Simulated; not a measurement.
# W2Li2O8Ni, a composed functional +U: a self-consistent calculation at fixed positions

Program: an electronic-structure code (development build), plane waves with its own PAW datasets. The cell is a slab in vacuum. It was generated, and needn't be a real material.

## Input

Lengths are in Å, energies in eV and positions fractional. Keys for the starting density, mixing and convergence are left out.

```yaml
crystal:
  lattice:
    - [4.837278, 0.0, 0.0]
    - [0.16976, -5.737028, 0.0]
    - [0.0, 0.0, 21.40075193]
  atoms:
    - { symbol: W, position: [0.744423, 0.665691, 0.39718231] }
    - { symbol: W, position: [0.766509, 0.646721, 0.60281769] }
    - { symbol: Li, position: [0.251288, 0.43366, 0.51332722] }
    - { symbol: Li, position: [0.255765, 0.880327, 0.48317939] }
    - { symbol: O, position: [0.100921, 0.160543, 0.55396608] }
    - { symbol: O, position: [0.400469, 0.155533, 0.45083627] }
    - { symbol: O, position: [0.889203, 0.894268, 0.44527398] }
    - { symbol: O, position: [0.622802, 0.429237, 0.55322475] }
    - { symbol: O, position: [0.941259, 0.406146, 0.43849425] }
    - { symbol: O, position: [0.566939, 0.913953, 0.55981683] }
    - { symbol: O, position: [0.433792, 0.614279, 0.44067791] }
    - { symbol: O, position: [0.08522, 0.699606, 0.55833417] }
    - { symbol: Ni, position: [0.761343, 0.146109, 0.50184673] }
kpoints:
  mp_grid: { grid: [4, 3, 1], shift: [0.5, 0.5, 0.0] }
magnetization:
  spin_polarized: false
scf:
  occupations: { method: cold, width: 0.0524 }
  lower_state_search: "off"
hamiltonian:
  pseudopotentials: { kind: paw }
  xc: { exchange: { rpw86: 0.59, pbe: 0.41 }, correlation: pbe }
  hubbard:
    projectors: all-electron-ortho-atomic
    sites:
      - { species: Ni, l: d, u_eff: 5.59 }
      - { species: W, l: d, u_eff: 3.76 }
      - { species: O, l: p, u_eff: 3.47 }
efield:
  axis: 3
  dipole_correction: true
basis:
  ecutwfc: 420
```

## Result

- Free energy: -31656.0865 eV per cell, -2435.0836 eV per atom (its zero depends on the PAW datasets)
- Energy extrapolated to zero smearing: -31656.0871 eV per cell
- Valence electrons: 100
- k-points at the start of the run: 6
- Spin: not polarised

Electrons near each atom are the smooth valence density's integral over a sphere (radii in Å: W 1.40, Li 1.40, O 0.95, Ni 1.38). The spheres may overlap, only waves up to 11 Å⁻¹ are summed, and the values aren't ionic charges.

| Atom | Electrons |
|---|---|
| W 1 | 12.82 |
| W 2 | 12.72 |
| Li 3 | 3.62 |
| Li 4 | 3.74 |
| O 5 | 5.42 |
| O 6 | 5.43 |
| O 7 | 5.75 |
| O 8 | 5.75 |
| O 9 | 5.57 |
| O 10 | 5.55 |
| O 11 | 5.71 |
| O 12 | 5.67 |
| Ni 13 | 17.68 |

Eigenvalues of the Hubbard occupation matrices (for one spin):

- W 1 5d: 0.32 0.33 0.35 0.37 0.47
- W 2 5d: 0.31 0.33 0.36 0.36 0.50
- O 5 2p: 0.63 0.82 0.95
- O 6 2p: 0.65 0.82 0.95
- O 7 2p: 0.76 0.83 0.84
- O 8 2p: 0.75 0.82 0.83
- O 9 2p: 0.73 0.81 0.85
- O 10 2p: 0.73 0.79 0.87
- O 11 2p: 0.75 0.81 0.83
- O 12 2p: 0.75 0.81 0.84
- Ni 13 3d: 0.35 0.86 0.98 0.98 0.99

Long-wave Fourier components of the smooth valence density, as the integral over the cell of the density times exp(-iG·r), in electrons:

| h k l | d, Å | Re | Im |
|---|---|---|---|
| 0 0 1 | 21.401 | -90.6 | 0.17 |
| 0 0 2 | 10.700 | 66.3 | -0.34 |
| 0 0 3 | 7.134 | -36.1 | 0.51 |
| 0 1 0 | 5.737 | -3.01 | 6.27 |
| 0 1 1 | 5.541 | 0.54 | -1.93 |
| 0 1 -1 | 5.541 | 0.23 | -2.79 |
| 0 0 4 | 5.350 | 9.27 | -0.66 |
| 0 1 2 | 5.056 | 5.92 | -8.21 |
| 0 1 -2 | 5.056 | 6.30 | -6.46 |
| 1 0 0 | 4.835 | 1.77 | 31.2 |
| 1 0 1 | 4.716 | -1.60 | -26.2 |
| 1 0 -1 | 4.716 | -1.51 | -27.7 |
| 0 1 3 | 4.471 | -13.1 | 19.2 |
| 0 1 -3 | 4.471 | -13.4 | 16.8 |

This state isn't known to be the ground state. Spin polarisation was switched off, and a magnetic state may lie much lower.
